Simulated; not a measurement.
# N4Be4Ca2, a composed functional: a self-consistent calculation at fixed positions

Program: an electronic-structure code (development build), plane waves with its own PAW datasets. The cell is a slab in vacuum. It was generated, and needn't be a real material.

## Input

Lengths are in Å, energies in eV and positions fractional. Keys for the starting density, mixing and convergence are left out.

```yaml
crystal:
  lattice:
    - [5.129743, 0.0, 0.0]
    - [-0.05837, -7.712056, 0.0]
    - [0.0, 0.0, 12.648982]
  atoms:
    - { symbol: "N", position: [0.102619, 0.764036, 0.020662] }
    - { symbol: "N", position: [0.281579, 0.401729, 0.102721] }
    - { symbol: "N", position: [0.494694, 0.730202, 0.174844] }
    - { symbol: "N", position: [0.238495, 0.066045, 0.107106] }
    - { symbol: Be, position: [0.155805, 0.240472, 0.054898] }
    - { symbol: Be, position: [0.280292, 0.86503, 0.11188] }
    - { symbol: Be, position: [0.44491, 0.233564, 0.1443] }
    - { symbol: Be, position: [0.29379, 0.614569, 0.100579] }
    - { symbol: Ca, position: [0.780359, 0.001266, 0.104332] }
    - { symbol: Ca, position: [0.762916, 0.485734, 0.11198] }
kpoints:
  mp_grid: { grid: [4, 3, 1], shift: [0.5, 0.0, 0.0] }
magnetization:
  spin_polarized: false
scf:
  occupations: { method: fermi_dirac }
  lower_state_search: "off"
hamiltonian:
  pseudopotentials: { kind: paw }
  xc: { exchange: { rpw86: 0.63, slater: 0.37 }, correlation: pbe }
basis:
  ecutwfc: 420
```

## Result

- Free energy: -5496.3624 eV per cell, -549.6362 eV per atom (its zero depends on the PAW datasets)
- Energy extrapolated to zero smearing: -5496.2344 eV per cell
- Valence electrons: 48
- k-points at the start of the run: 6
- Spin: not polarised

Electrons near each atom are the smooth valence density's integral over a sphere (radii in Å: N 1.02, Be 1.31, Ca 1.40). The spheres may overlap, only waves up to 11 Å⁻¹ are summed, and the values aren't ionic charges.

| Atom | Electrons |
|---|---|
| N 1 | 4.60 |
| N 2 | 5.04 |
| N 3 | 4.73 |
| N 4 | 5.03 |
| Be 5 | 3.65 |
| Be 6 | 3.82 |
| Be 7 | 2.94 |
| Be 8 | 3.42 |
| Ca 9 | 8.49 |
| Ca 10 | 8.47 |

Long-wave Fourier components of the smooth valence density, as its integral over the cell times exp(-iG·r), in electrons:

| h k l | d, Å | Re | Im |
|---|---|---|---|
| 0 0 1 | 12.649 | 35.5 | -27.4 |
| 0 1 0 | 7.712 | 0.47 | 3.34 |
| 0 1 1 | 6.585 | 1.82 | 2.19 |
| 0 1 -1 | 6.585 | -0.29 | 1.70 |
| 0 0 2 | 6.324 | 9.08 | -35.8 |
| 1 0 0 | 5.130 | -0.55 | -0.72 |
| 0 1 2 | 4.890 | 0.44 | 0.07 |
| 0 1 -2 | 4.890 | 1.98 | 0.32 |
| 1 0 1 | 4.754 | 3.51 | 2.49 |
| 1 0 -1 | 4.754 | 0.83 | -4.96 |
| 1 -1 0 | 4.286 | 3.24 | -0.31 |
| 1 1 0 | 4.256 | 2.07 | -1.25 |
| 0 0 3 | 4.216 | -11.5 | -24.8 |
| 1 -1 1 | 4.059 | 4.25 | -4.85 |

This state isn't known to be the ground state.
